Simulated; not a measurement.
# Ba3P3Pr3, PBE +U: a self-consistent calculation at fixed positions

Program: an electronic-structure code (development build), plane waves with its own PAW datasets. The cell is a known structure type with other elements put in, then strained and with its atoms displaced. It was generated, and needn't be a real material.

## Input

Lengths are in Å, energies in eV and positions fractional. Keys for the starting density, mixing and convergence are left out.

```yaml
crystal:
  lattice:
    - [4.291199, 7.222596, 0.00816]
    - [-4.229579, 7.18702, 0.074194]
    - [-0.038889, 0.028002, 4.935602]
  atoms:
    - { symbol: Ba, position: [0.576114, 0.418646, 0.545954], spin: 0.0 }
    - { symbol: Ba, position: [0.4381, 0.968748, 0.57298], spin: 0.0 }
    - { symbol: Ba, position: [0.998361, 0.592034, 0.493764], spin: 0.0 }
    - { symbol: P, position: [0.355209, 0.312318, 0.024146], spin: 0.0 }
    - { symbol: P, position: [0.616024, 0.708142, 0.005535], spin: 0.0 }
    - { symbol: Pr, position: [0.262485, 0.763297, 0.00986], spin: 2.0 }
    - { symbol: Pr, position: [0.762544, 0.959547, 0.018449], spin: 2.0 }
    - { symbol: Pr, position: [0.058522, 0.2188, 0.939153], spin: 2.0 }
    - { symbol: P, position: [0.019153, 0.997183, 0.511658], spin: 0.0 }
kpoints:
  mp_grid: { grid: [3, 3, 4], shift: [0.0, 0.5, 0.0] }
magnetization:
  spin_polarized: true
scf:
  occupations: { method: fermi_dirac }
hamiltonian:
  pseudopotentials: { kind: paw }
  xc: pbe
  hubbard:
    projectors: all-electron-ortho-atomic
    sites: [{ species: Pr, l: f, u: 4.59, j: 0.88 }]
basis:
  ecutwfc: 420
```

## Result

- Free energy: -40925.3764 eV per cell, -4547.2640 eV per atom (its zero depends on the PAW datasets)
- Energy extrapolated to zero smearing: -40925.2478 eV per cell
- Valence electrons: 84
- k-points at the start of the run: 19
- Spin: collinear
- Total spin moment of the cell: about 11.6 μB

Electrons near each atom are the smooth valence density's integral over a sphere (radii in Å: Ba 1.40, P 1.39, Pr 1.40). The spheres may overlap, only waves up to 11 Å⁻¹ are summed, and the values aren't ionic charges. The spin moments are the program's own, from other spheres that don't overlap.

| Atom | Electrons | Spin moment, μB |
|---|---|---|
| Ba 1 | 7.36 | 0.13 |
| Ba 2 | 7.47 | 0.11 |
| Ba 3 | 7.38 | 0.23 |
| P 4 | 4.29 | -0.05 |
| P 5 | 4.48 | -0.05 |
| Pr 6 | 10.64 | 2.71 |
| Pr 7 | 10.60 | 2.79 |
| Pr 8 | 10.62 | 2.85 |
| P 9 | 4.32 | -0.08 |

Long-wave Fourier components of the smooth valence density, as its integral over the cell times exp(-iG·r), in electrons:

| h k l | d, Å | Re | Im |
|---|---|---|---|
| 1 0 0 | 7.361 | 2.08 | -4.38 |
| 0 1 0 | 7.306 | 9.51 | 5.27 |
| 1 1 0 | 7.204 | 1.79 | -2.20 |
| 0 0 1 | 4.935 | 12.5 | 5.82 |
| 1 -1 0 | 4.260 | 0.85 | 6.51 |
| 2 1 0 | 4.199 | -11.7 | -6.00 |
| 1 2 0 | 4.169 | -6.55 | 3.04 |
| 0 1 1 | 4.127 | 12.9 | 2.78 |
| 1 0 -1 | 4.114 | 1.98 | -2.97 |
| 1 1 1 | 4.093 | 8.24 | -1.59 |
| 1 0 1 | 4.085 | 4.87 | -3.68 |
| 0 1 -1 | 4.053 | 5.26 | 0.27 |
| 1 1 -1 | 4.050 | -2.80 | -0.36 |
| 2 0 0 | 3.681 | 3.96 | -3.79 |

This state isn't known to be the ground state. An open f shell has many self-consistent states, and a run often ends in a higher one.
